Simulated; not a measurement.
# Sc8N8, RPBE: a self-consistent calculation at fixed positions

Program: an electronic-structure code (development build), plane waves with its own PAW datasets. The cell is a slab in vacuum. It was generated, and needn't be a real material.

## Input

Lengths are in Å, energies in eV and positions fractional. Keys for the starting density, mixing and convergence are left out.

```yaml
crystal:
  lattice:
    - [3.213123, 0.0, 0.0]
    - [-0.046576, 3.246798, 0.0]
    - [0.0, 0.0, 33.095365]
  atoms:
    - { symbol: Sc, position: [0.807443, 0.22864, 0.25683355] }
    - { symbol: Sc, position: [0.251708, 0.781449, 0.32551673] }
    - { symbol: Sc, position: [0.755065, 0.3053, 0.39276231] }
    - { symbol: Sc, position: [0.25117, 0.777715, 0.46755573] }
    - { symbol: Sc, position: [0.753897, 0.233206, 0.53164446] }
    - { symbol: Sc, position: [0.264253, 0.776768, 0.60493434] }
    - { symbol: Sc, position: [0.71347, 0.297096, 0.6731917] }
    - { symbol: Sc, position: [0.32418, 0.774102, 0.74316645] }
    - { symbol: "N", position: [0.209805, 0.752721, 0.25811476] }
    - { symbol: "N", position: [0.794885, 0.289121, 0.3239058] }
    - { symbol: "N", position: [0.239977, 0.790698, 0.39517306] }
    - { symbol: "N", position: [0.741109, 0.253466, 0.46316947] }
    - { symbol: "N", position: [0.273105, 0.736302, 0.53145604] }
    - { symbol: "N", position: [0.739544, 0.229894, 0.60094563] }
    - { symbol: "N", position: [0.24179, 0.788012, 0.67102118] }
    - { symbol: "N", position: [0.729025, 0.3088, 0.74278115] }
kpoints:
  mp_grid: { grid: [6, 6, 1], shift: [0.5, 0.5, 0.0] }
magnetization:
  spin_polarized: false
scf:
  occupations: { method: fermi_dirac }
  lower_state_search: "off"
hamiltonian:
  pseudopotentials: { kind: paw }
  xc: rpbe
efield:
  axis: 3
  dipole_correction: true
  amplitude: -0.025
basis:
  ecutwfc: 420
```

## Result

- Free energy: -20232.2905 eV per cell, -1264.5182 eV per atom (its zero depends on the PAW datasets)
- Energy extrapolated to zero smearing: -20232.2777 eV per cell
- Valence electrons: 128
- k-points at the start of the run: 18
- Spin: not polarised

Electrons near each atom are the smooth valence density's integral over a sphere (radii in Å: Sc 1.40, N 1.02). The spheres may overlap, only waves up to 11 Å⁻¹ are summed, and the values aren't ionic charges.

| Atom | Electrons |
|---|---|
| Sc 1 | 9.89 |
| Sc 2 | 9.89 |
| Sc 3 | 9.81 |
| Sc 4 | 9.91 |
| Sc 5 | 9.86 |
| Sc 6 | 9.87 |
| Sc 7 | 9.81 |
| Sc 8 | 9.83 |
| N 9 | 4.86 |
| N 10 | 4.90 |
| N 11 | 4.85 |
| N 12 | 4.87 |
| N 13 | 4.90 |
| N 14 | 4.87 |
| N 15 | 4.88 |
| N 16 | 4.85 |

Long-wave Fourier components of the smooth valence density, as its integral over the cell times exp(-iG·r), in electrons:

| h k l | d, Å | Re | Im |
|---|---|---|---|
| 0 0 1 | 33.095 | -72.5 | -0.56 |
| 0 0 2 | 16.548 | -12.8 | 0.33 |
| 0 0 3 | 11.032 | 21.7 | 0.50 |
| 0 0 4 | 8.274 | 13.4 | -0.78 |
| 0 0 5 | 6.619 | -12.3 | -0.01 |
| 0 0 6 | 5.516 | -9.75 | 0.80 |
| 0 0 7 | 4.728 | 1.75 | -0.33 |
| 0 0 8 | 4.137 | 15.4 | -0.67 |
| 0 0 9 | 3.677 | -3.17 | 0.43 |
| 0 0 10 | 3.309 | -10.8 | 1.04 |
| 0 1 0 | 3.247 | 1.67 | 0.56 |
| 0 1 1 | 3.231 | -4.65 | -1.27 |
| 0 1 -1 | 3.231 | 1.79 | 0.68 |
| 1 0 0 | 3.213 | -1.59 | 0.09 |

This state isn't known to be the ground state.
